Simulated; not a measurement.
# Mg2Si2Ce, PBE: a self-consistent calculation at fixed positions

Program: an electronic-structure code (development build), plane waves with its own PAW datasets. The cell is disordered. It was generated, and needn't be a real material.

## Input

Lengths are in Å, energies in eV and positions fractional. Keys for the starting density, mixing and convergence are left out.

```yaml
crystal:
  lattice:
    - [4.507385, -0.397802, -0.307791]
    - [-0.442225, 5.241002, -0.658984]
    - [0.696406, -0.096732, 4.62329]
  atoms:
    - { symbol: Mg, position: [0.288839, 0.091936, 0.24142] }
    - { symbol: Mg, position: [0.738371, 0.833233, 0.113264] }
    - { symbol: Si, position: [0.625769, 0.489751, 0.44852] }
    - { symbol: Si, position: [0.967523, 0.853824, 0.601331] }
    - { symbol: Ce, position: [0.079046, 0.400509, 0.82456] }
kpoints:
  mp_grid: { grid: [4, 4, 4], shift: [0.5, 0.0, 0.5] }
magnetization:
  spin_polarized: false
scf:
  occupations: { method: fermi_dirac }
  lower_state_search: "off"
hamiltonian:
  pseudopotentials: { kind: paw }
  xc: pbe
basis:
  ecutwfc: 420
```

## Result

- Free energy: -11693.4844 eV per cell, -2338.6969 eV per atom (its zero depends on the PAW datasets)
- Energy extrapolated to zero smearing: -11693.3672 eV per cell
- Valence electrons: 40
- k-points at the start of the run: 32
- Spin: not polarised

Electrons near each atom are the smooth valence density's integral over a sphere (radii in Å: Mg 1.40, Si 1.40, Ce 1.40). The spheres may overlap, only waves up to 11 Å⁻¹ are summed, and the values aren't ionic charges.

| Atom | Electrons |
|---|---|
| Mg 1 | 9.20 |
| Mg 2 | 9.23 |
| Si 3 | 3.39 |
| Si 4 | 3.49 |
| Ce 5 | 9.43 |

Long-wave Fourier components of the smooth valence density, as its integral over the cell times exp(-iG·r), in electrons:

| h k l | d, Å | Re | Im |
|---|---|---|---|
| 0 1 0 | 5.176 | 3.68 | -0.22 |
| 0 0 1 | 4.611 | 5.94 | -6.18 |
| 1 0 0 | 4.468 | 4.67 | -1.20 |
| 0 1 -1 | 3.721 | -0.64 | 14.5 |
| 1 -1 0 | 3.667 | 8.70 | 0.08 |
| 1 0 1 | 3.308 | 1.48 | 10.4 |
| 0 1 1 | 3.219 | 4.01 | -8.73 |
| 1 1 0 | 3.155 | -15.2 | -2.06 |
| 1 0 -1 | 3.118 | 1.38 | -3.79 |
| 1 -1 1 | 3.108 | -5.60 | -1.80 |
| 1 -1 -1 | 2.679 | 9.39 | 12.0 |
| 1 1 -1 | 2.663 | -4.38 | -3.91 |
| 0 2 0 | 2.588 | 0.94 | 3.58 |
| 1 1 1 | 2.549 | -9.49 | 7.35 |

This state isn't known to be the ground state.
